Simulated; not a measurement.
# MnO6CoSr2, PBE: a self-consistent calculation at fixed positions

Program: an electronic-structure code (development build), plane waves with its own PAW datasets. The cell is a known structure type with other elements put in, at an estimated volume. It was generated, and needn't be a real material.

## Input

Lengths are in Å, energies in eV and positions fractional. Keys for the starting density, mixing and convergence are left out.

```yaml
crystal:
  lattice:
    - [0.0, 3.910584, 3.910584]
    - [3.910584, 0.0, 3.910584]
    - [3.910584, 3.910584, 0.0]
  atoms:
    - { symbol: Mn, position: [0.0, 0.0, 0.0] }
    - { symbol: O, position: [0.75, 0.25, 0.25] }
    - { symbol: O, position: [0.25, 0.75, 0.25] }
    - { symbol: O, position: [0.25, 0.75, 0.75] }
    - { symbol: O, position: [0.75, 0.25, 0.75] }
    - { symbol: O, position: [0.25, 0.25, 0.75] }
    - { symbol: O, position: [0.75, 0.75, 0.25] }
    - { symbol: Co, position: [0.5, 0.5, 0.5] }
    - { symbol: Sr, position: [0.25, 0.25, 0.25] }
    - { symbol: Sr, position: [0.75, 0.75, 0.75] }
kpoints:
  mp_grid: { grid: [4, 4, 4], shift: [0.0, 0.0, 0.0] }
magnetization:
  spin_polarized: false
scf:
  occupations: { method: methfessel_paxton, width: 0.2781 }
  lower_state_search: "off"
hamiltonian:
  pseudopotentials: { kind: paw }
  xc: pbe
basis:
  ecutwfc: 420
```

## Result

- Free energy: -19521.3387 eV per cell, -1952.1339 eV per atom (its zero depends on the PAW datasets)
- Energy extrapolated to zero smearing: -19521.3250 eV per cell
- Valence electrons: 88
- k-points at the start of the run: 8
- Spin: not polarised

Electrons near each atom are the smooth valence density's integral over a sphere (radii in Å: Mn 1.40, O 0.95, Co 1.39, Sr 1.40). The spheres may overlap, only waves up to 11 Å⁻¹ are summed, and the values aren't ionic charges.

| Atom | Electrons |
|---|---|
| Mn 1 | 15.31 |
| O 2 | 5.62 |
| O 3 | 5.62 |
| O 4 | 5.62 |
| O 5 | 5.62 |
| O 6 | 5.62 |
| O 7 | 5.62 |
| Co 8 | 17.37 |
| Sr 9 | 8.03 |
| Sr 10 | 8.03 |

Long-wave Fourier components of the smooth valence density, as its integral over the cell times exp(-iG·r), in electrons:

| h k l | d, Å | Re | Im |
|---|---|---|---|
| 0 1 0 | 4.516 | -2.16 | 0.00 |
| 1 0 0 | 4.516 | -2.16 | 0.00 |
| 1 1 1 | 4.516 | -2.16 | 0.00 |
| 0 0 1 | 4.516 | -2.16 | 0.00 |
| 0 1 1 | 3.911 | 23.5 | 0.00 |
| 1 0 1 | 3.911 | 23.5 | 0.00 |
| 1 1 0 | 3.911 | 23.5 | 0.00 |
| 1 1 2 | 2.765 | 21.4 | 0.00 |
| 1 -1 0 | 2.765 | 21.4 | 0.00 |
| 0 1 -1 | 2.765 | 21.4 | 0.00 |
| 1 0 -1 | 2.765 | 21.4 | 0.00 |
| 1 2 1 | 2.765 | 21.4 | 0.00 |
| 2 1 1 | 2.765 | 21.4 | 0.00 |
| 0 1 2 | 2.358 | -2.18 | 0.00 |

This state isn't known to be the ground state.
